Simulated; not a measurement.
# Tl2Nb2, PBE: a self-consistent calculation at fixed positions

Program: an electronic-structure code (development build), plane waves with its own PAW datasets. The cell is a known structure type with other elements put in, then strained and with its atoms displaced. It was generated, and needn't be a real material.

## Input

Lengths are in Å, energies in eV and positions fractional. Keys for the starting density, mixing and convergence are left out.

```yaml
crystal:
  lattice:
    - [0.016474, 3.625211, -0.000806]
    - [3.662413, 0.016474, 0.007794]
    - [1.826257, 1.822207, -6.195608]
  atoms:
    - { symbol: Tl, position: [0.416699, 0.409787, 0.162183] }
    - { symbol: Tl, position: [0.202118, 0.68719, 0.683834] }
    - { symbol: Nb, position: [0.960425, 0.955448, 0.039709] }
    - { symbol: Nb, position: [0.763845, 0.23142, 0.489842] }
kpoints:
  mp_grid: { grid: [5, 5, 3], shift: [0.5, 0.5, 0.5] }
magnetization:
  spin_polarized: false
scf:
  occupations: { method: gaussian, width: 0.0151 }
  lower_state_search: "off"
hamiltonian:
  pseudopotentials: { kind: paw }
  xc: pbe
basis:
  ecutwfc: 420
```

## Result

- Free energy: -31988.1975 eV per cell, -7997.0494 eV per atom (its zero depends on the PAW datasets)
- Energy extrapolated to zero smearing: -31988.1973 eV per cell
- Valence electrons: 52
- k-points at the start of the run: 38
- Spin: not polarised

Electrons near each atom are the smooth valence density's integral over a sphere (radii in Å: Tl 1.40, Nb 1.40). The spheres may overlap, only waves up to 11 Å⁻¹ are summed, and the values aren't ionic charges.

| Atom | Electrons |
|---|---|
| Tl 1 | 11.84 |
| Tl 2 | 11.63 |
| Nb 3 | 11.42 |
| Nb 4 | 11.32 |

Long-wave Fourier components of the smooth valence density, as its integral over the cell times exp(-iG·r), in electrons:

| h k l | d, Å | Re | Im |
|---|---|---|---|
| 0 0 1 | 6.199 | 1.02 | -2.74 |
| 0 1 0 | 3.516 | -1.34 | -2.52 |
| 0 1 1 | 3.508 | -6.28 | 5.69 |
| 1 0 1 | 3.480 | 6.73 | 1.15 |
| 1 0 0 | 3.479 | 3.74 | -1.85 |
| 0 0 2 | 3.099 | 5.06 | -14.1 |
| 0 1 -1 | 2.747 | 11.2 | 2.81 |
| 0 1 2 | 2.735 | 12.6 | -3.15 |
| 1 0 2 | 2.726 | -0.40 | 13.3 |
| 1 0 -1 | 2.725 | -1.91 | -8.43 |
| 1 1 1 | 2.588 | 0.37 | 3.97 |
| 1 -1 0 | 2.565 | 0.10 | 1.21 |
| 1 1 0 | 2.391 | 15.6 | 10.4 |
| 1 1 2 | 2.386 | 12.6 | -8.27 |

This state isn't known to be the ground state.
